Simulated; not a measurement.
# Y2Te2Br2O2, PBE: a self-consistent calculation at fixed positions

Program: an electronic-structure code (development build), plane waves with its own PAW datasets. The cell is a known structure type with other elements put in, at an estimated volume. It was generated, and needn't be a real material.

## Input

Lengths are in Å, energies in eV and positions fractional. Keys for the starting density, mixing and convergence are left out.

```yaml
crystal:
  lattice:
    - [4.058133, 0.0, 0.0]
    - [0.0, 4.058133, 0.0]
    - [0.0, 0.0, 11.284485]
  atoms:
    - { symbol: "Y", position: [0.25, 0.25, 0.8912] }
    - { symbol: "Y", position: [0.75, 0.75, 0.1088] }
    - { symbol: Te, position: [0.25, 0.25, 0.3447] }
    - { symbol: Te, position: [0.75, 0.75, 0.6553] }
    - { symbol: Br, position: [0.25, 0.25, 0.596] }
    - { symbol: Br, position: [0.75, 0.75, 0.404] }
    - { symbol: O, position: [0.75, 0.25, 0.0] }
    - { symbol: O, position: [0.25, 0.75, 0.0] }
kpoints:
  mp_grid: { grid: [5, 5, 2], shift: [0.0, 0.0, 0.0] }
magnetization:
  spin_polarized: false
scf:
  occupations: { method: methfessel_paxton, width: 0.1296 }
  lower_state_search: "off"
hamiltonian:
  pseudopotentials: { kind: paw }
  xc: pbe
basis:
  ecutwfc: 420
```

## Result

- Free energy: -28363.9415 eV per cell, -3545.4927 eV per atom (its zero depends on the PAW datasets)
- Energy extrapolated to zero smearing: -28363.9414 eV per cell
- Valence electrons: 80
- k-points at the start of the run: 12
- Spin: not polarised

Electrons near each atom are the smooth valence density's integral over a sphere (radii in Å: Y 1.40, Te 1.40, Br 1.40, O 0.95). The spheres may overlap, only waves up to 11 Å⁻¹ are summed, and the values aren't ionic charges.

| Atom | Electrons |
|---|---|
| Y 1 | 8.74 |
| Y 2 | 8.74 |
| Te 3 | 14.03 |
| Te 4 | 14.03 |
| Br 5 | 6.11 |
| Br 6 | 6.11 |
| O 7 | 5.65 |
| O 8 | 5.65 |

Long-wave Fourier components of the smooth valence density, as its integral over the cell times exp(-iG·r), in electrons:

| h k l | d, Å | Re | Im |
|---|---|---|---|
| 0 0 1 | 11.284 | -0.27 | 0.00 |
| 0 0 2 | 5.642 | 8.54 | 0.00 |
| 0 1 1 | 3.819 | -5.82 | 0.00 |
| 0 1 -1 | 3.819 | 5.82 | 0.00 |
| 1 0 1 | 3.819 | -5.82 | 0.00 |
| 1 0 -1 | 3.819 | 5.82 | 0.00 |
| 0 0 3 | 3.761 | 28.0 | 0.00 |
| 0 1 2 | 3.295 | 23.8 | 0.00 |
| 0 1 -2 | 3.295 | -23.8 | 0.00 |
| 1 0 2 | 3.295 | 23.8 | 0.00 |
| 1 0 -2 | 3.295 | -23.8 | 0.00 |
| 1 1 0 | 2.869 | -24.3 | 0.00 |
| 1 -1 0 | 2.869 | 24.3 | 0.00 |
| 0 0 4 | 2.821 | -16.6 | 0.00 |

This state isn't known to be the ground state.
